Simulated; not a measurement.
# PdReGa2Si2, revPBE: a self-consistent calculation at fixed positions

Program: an electronic-structure code (development build), plane waves with its own PAW datasets. The cell is a crystal's, with a point defect. It was generated, and needn't be a real material.

## Input

Lengths are in Å, energies in eV and positions fractional. Keys for the starting density, mixing and convergence are left out.

```yaml
crystal:
  lattice:
    - [3.280374, 0.006424, 0.004507]
    - [0.006424, 3.22089, 0.008014]
    - [0.011365, 0.020207, 8.192234]
  atoms:
    - { symbol: Pd, position: [0.801418, 0.816641, 0.704558] }
    - { symbol: Re, position: [0.278498, 0.318774, 0.246677] }
    - { symbol: Ga, position: [0.287655, 0.230596, 0.896518] }
    - { symbol: Ga, position: [0.739557, 0.730379, 0.096517] }
    - { symbol: Si, position: [0.794515, 0.717443, 0.418738] }
    - { symbol: Si, position: [0.227151, 0.232089, 0.582551] }
kpoints:
  mp_grid: { grid: [6, 6, 3], shift: [0.5, 0.5, 0.0] }
magnetization:
  spin_polarized: false
scf:
  occupations: { method: cold, width: 0.0629 }
hamiltonian:
  pseudopotentials: { kind: paw }
  xc: revpbe
basis:
  ecutwfc: 420
```

## Result

- Free energy: -26705.1271 eV per cell, -4450.8545 eV per atom (its zero depends on the PAW datasets)
- Energy extrapolated to zero smearing: -26705.1270 eV per cell
- Valence electrons: 67
- k-points at the start of the run: 54
- Spin: not polarised

Electrons near each atom are the smooth valence density's integral over a sphere (radii in Å: Pd 1.40, Re 1.40, Ga 1.40, Si 1.40). The spheres may overlap, only waves up to 11 Å⁻¹ are summed, and the values aren't ionic charges.

| Atom | Electrons |
|---|---|
| Pd 1 | 17.79 |
| Re 2 | 13.78 |
| Ga 3 | 12.11 |
| Ga 4 | 12.52 |
| Si 5 | 3.80 |
| Si 6 | 3.90 |

Long-wave Fourier components of the smooth valence density, as its integral over the cell times exp(-iG·r), in electrons:

| h k l | d, Å | Re | Im |
|---|---|---|---|
| 0 0 1 | 8.192 | 9.46 | 2.88 |
| 0 0 2 | 4.096 | -14.0 | -7.82 |
| 1 0 0 | 3.280 | 0.08 | 3.12 |
| 0 1 0 | 3.221 | 1.10 | 3.17 |
| 1 0 1 | 3.048 | -11.0 | 1.23 |
| 1 0 -1 | 3.042 | 3.58 | -6.95 |
| 0 1 1 | 3.003 | -7.41 | 6.69 |
| 0 1 -1 | 2.993 | 4.66 | -12.4 |
| 0 0 3 | 2.731 | 2.40 | -0.04 |
| 1 0 2 | 2.564 | 17.4 | -3.61 |
| 1 0 -2 | 2.557 | -21.4 | 2.37 |
| 0 1 2 | 2.538 | 18.5 | -1.26 |
| 0 1 -2 | 2.526 | -19.9 | -0.58 |
| 1 1 0 | 2.303 | -27.0 | 8.76 |

This state isn't known to be the ground state.
